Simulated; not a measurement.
# Sn2Li2Mg2Pd2, r2SCAN: a self-consistent calculation at fixed positions

Program: an electronic-structure code (development build), plane waves with its own PAW datasets. The cell is a slab in vacuum. It was generated, and needn't be a real material.

## Input

Lengths are in Å, energies in eV and positions fractional. Keys for the starting density, mixing and convergence are left out.

```yaml
crystal:
  lattice:
    - [4.479675, 0.0, 0.0]
    - [2.38123, 3.849435, 0.0]
    - [0.0, 0.0, 17.289807]
  atoms:
    - { symbol: Sn, position: [0.049435, 0.016907, 0.029073] }
    - { symbol: Sn, position: [0.361018, 0.346007, 0.23655] }
    - { symbol: Li, position: [0.006682, 0.117956, 0.188004] }
    - { symbol: Li, position: [0.324429, 0.37345, 0.39561] }
    - { symbol: Mg, position: [0.694778, 0.713109, 0.148859] }
    - { symbol: Mg, position: [0.000452, 0.064114, 0.340209] }
    - { symbol: Pd, position: [0.41003, 0.343924, 0.076747] }
    - { symbol: Pd, position: [0.684263, 0.724427, 0.29763] }
kpoints:
  mp_grid: { grid: [5, 5, 1], shift: [0.0, 0.0, 0.0] }
magnetization:
  spin_polarized: false
scf:
  occupations: { method: cold, width: 0.1732 }
  lower_state_search: "off"
hamiltonian:
  pseudopotentials: { kind: paw }
  xc: r2scan
basis:
  ecutwfc: 500
```

## Result

- Free energy: -30313.3315 eV per cell, -3789.1664 eV per atom (its zero depends on the PAW datasets)
- Energy extrapolated to zero smearing: -30313.3364 eV per cell
- Valence electrons: 90
- k-points at the start of the run: 13
- Spin: not polarised

Electrons near each atom are the smooth valence density's integral over a sphere (radii in Å: Sn 1.40, Li 1.40, Mg 1.40, Pd 1.40). The spheres may overlap, only waves up to 11 Å⁻¹ are summed, and the values aren't ionic charges.

| Atom | Electrons |
|---|---|
| Sn 1 | 12.21 |
| Sn 2 | 12.48 |
| Li 3 | 3.12 |
| Li 4 | 2.57 |
| Mg 5 | 9.12 |
| Mg 6 | 9.06 |
| Pd 7 | 17.39 |
| Pd 8 | 17.46 |

Long-wave Fourier components of the smooth valence density, as its integral over the cell times exp(-iG·r), in electrons:

| h k l | d, Å | Re | Im |
|---|---|---|---|
| 0 0 1 | 17.290 | 24.5 | -62.1 |
| 0 0 2 | 8.645 | -13.1 | -10.9 |
| 0 0 3 | 5.763 | 20.7 | -5.89 |
| 0 0 4 | 4.322 | 3.89 | -28.9 |
| 1 1 0 | 3.933 | -3.57 | 4.84 |
| 0 1 0 | 3.849 | -0.22 | -5.21 |
| 1 1 1 | 3.835 | 7.26 | 18.5 |
| 1 1 -1 | 3.835 | 3.97 | -1.78 |
| 1 0 0 | 3.810 | -7.81 | 0.33 |
| 0 1 1 | 3.757 | 0.46 | -4.82 |
| 0 1 -1 | 3.757 | -1.11 | -13.1 |
| 1 0 1 | 3.720 | 1.01 | 1.33 |
| 1 0 -1 | 3.720 | -9.60 | -17.1 |
| 1 1 2 | 3.580 | 28.4 | 6.53 |

This state isn't known to be the ground state.
